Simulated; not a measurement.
# Al2HgS4, PBE: a self-consistent calculation at fixed positions

Program: an electronic-structure code (development build), plane waves with its own PAW datasets. The cell is strained, with displaced atoms. It was generated, and needn't be a real material.

## Input

Lengths are in Å, energies in eV and positions fractional. Keys for the starting density, mixing and convergence are left out.

```yaml
crystal:
  lattice:
    - [0.054455, 5.52132, -0.206586]
    - [5.562352, 0.054455, -0.002881]
    - [2.811096, 2.980997, -5.35024]
  atoms:
    - { symbol: Al, position: [0.475559, 0.502068, 0.994812] }
    - { symbol: Hg, position: [0.061417, 0.00298, 0.942764] }
    - { symbol: Al, position: [0.708307, 0.231941, 0.55829] }
    - { symbol: S, position: [0.3529, 0.351649, 0.696895] }
    - { symbol: S, position: [0.602833, 0.093792, 0.241232] }
    - { symbol: S, position: [0.831543, 0.836672, 0.748955] }
    - { symbol: S, position: [0.187245, 0.588719, 0.297314] }
kpoints:
  mp_grid: { grid: [4, 4, 4], shift: [0.0, 0.5, 0.0] }
magnetization:
  spin_polarized: false
scf:
  occupations: { method: fermi_dirac }
  lower_state_search: "off"
hamiltonian:
  pseudopotentials: { kind: paw }
  xc: pbe
basis:
  ecutwfc: 420
```

## Result

- Free energy: -18497.6481 eV per cell, -2642.5212 eV per atom (its zero depends on the PAW datasets)
- Energy extrapolated to zero smearing: -18497.6481 eV per cell
- Valence electrons: 50
- k-points at the start of the run: 32
- Spin: not polarised

Electrons near each atom are the smooth valence density's integral over a sphere (radii in Å: Al 1.40, Hg 1.40, S 1.32). The spheres may overlap, only waves up to 11 Å⁻¹ are summed, and the values aren't ionic charges.

| Atom | Electrons |
|---|---|
| Al 1 | 2.36 |
| Hg 2 | 18.97 |
| Al 3 | 2.40 |
| S 4 | 6.07 |
| S 5 | 5.21 |
| S 6 | 5.48 |
| S 7 | 5.30 |

Long-wave Fourier components of the smooth valence density, as its integral over the cell times exp(-iG·r), in electrons:

| h k l | d, Å | Re | Im |
|---|---|---|---|
| 0 0 1 | 5.235 | 13.2 | 6.33 |
| 1 0 1 | 5.032 | 13.2 | 1.95 |
| 0 1 0 | 4.912 | 14.8 | -1.61 |
| 0 1 1 | 4.911 | 15.8 | 6.94 |
| 1 0 0 | 4.733 | 10.9 | -6.01 |
| 1 1 1 | 3.953 | 15.4 | -4.95 |
| 1 -1 0 | 3.876 | 14.4 | -2.91 |
| 1 1 2 | 3.238 | 17.0 | -5.45 |
| 1 -1 1 | 3.196 | 15.4 | 10.4 |
| 1 1 0 | 3.077 | 9.98 | 5.58 |
| 1 0 2 | 3.052 | 13.2 | 6.13 |
| 1 -1 -1 | 3.040 | 8.08 | -18.5 |
| 0 1 -1 | 2.956 | 12.4 | -3.95 |
| 0 1 2 | 2.956 | 6.15 | 6.97 |

This state isn't known to be the ground state.
